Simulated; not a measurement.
# Mn2, PBEsol: a self-consistent calculation at fixed positions

Program: an electronic-structure code (development build), plane waves with its own PAW datasets. The cell is a known structure type with other elements put in, at an estimated volume. It was generated, and needn't be a real material.

## Input

Lengths are in Å, energies in eV and positions fractional. Keys for the starting density, mixing and convergence are left out.

```yaml
crystal:
  lattice:
    - [2.97949529, 0.0, 0.0]
    - [0.0, 2.97949529, 0.0]
    - [0.0, 0.0, 2.97949529]
  atoms:
    - { symbol: Mn, position: [0.0, 0.0, 0.0], spin: 3.36, spin_axis: [0.0, 0.0, 1.0] }
    - { symbol: Mn, position: [0.5, 0.5, 0.5], spin: 3.36, spin_axis: [0.86603, 0.0, -0.5] }
kpoints:
  mp_grid: { grid: [6, 6, 6], shift: [0.5, 0.5, 0.5] }
magnetization:
  noncollinear: true
  spin_orbit: false
scf:
  occupations: { method: fermi_dirac }
hamiltonian:
  pseudopotentials: { kind: paw }
  xc: pbesol
basis:
  ecutwfc: 420
```

## Result

The moments were held by a constraint that the input above leaves out: spin_locking {"lock_directions": true}.

- Free energy: -7736.8816 eV per cell, -3868.4408 eV per atom (its zero depends on the PAW datasets)
- Energy extrapolated to zero smearing: -7736.8082 eV per cell
- Valence electrons: 30
- k-points at the start of the run: 10
- Spin: spinor wavefunctions
- Total spin moment of the cell: about (2.2, 0.0, 1.3) μB

Electrons near each atom are the smooth valence density's integral over a sphere (radii in Å: Mn 1.40). The spheres may overlap, only waves up to 11 Å⁻¹ are summed, and the values aren't ionic charges. The spin moments are the program's own, under a smooth weight round each atom that overlaps its neighbours', so an atom can show some of a neighbour's spin and they needn't add up to the total.

| Atom | Electrons | Spin moment (x, y, z), μB |
|---|---|---|
| Mn 1 | 14.61 | 0.03, 0.00, 2.38 |
| Mn 2 | 14.61 | 2.08, 0.00, -1.16 |

Long-wave Fourier components of the smooth valence density, as its integral over the cell times exp(-iG·r), in electrons:

| h k l | d, Å | Re | Im |
|---|---|---|---|
| 0 1 1 | 2.107 | 15.7 | 0.00 |
| 0 1 -1 | 2.107 | 15.7 | 0.00 |
| 1 0 1 | 2.107 | 15.7 | 0.00 |
| 1 0 -1 | 2.107 | 15.7 | 0.00 |
| 1 1 0 | 2.107 | 15.7 | 0.00 |
| 1 -1 0 | 2.107 | 15.7 | 0.00 |
| 0 0 2 | 1.490 | 10.3 | 0.00 |
| 0 2 0 | 1.490 | 10.3 | 0.00 |
| 2 0 0 | 1.490 | 10.3 | 0.00 |
| 1 2 1 | 1.216 | 7.02 | 0.00 |
| 1 2 -1 | 1.216 | 7.02 | 0.00 |
| 1 -2 1 | 1.216 | 7.02 | 0.00 |
| 1 -2 -1 | 1.216 | 7.02 | 0.00 |
| 2 1 1 | 1.216 | 7.02 | 0.00 |
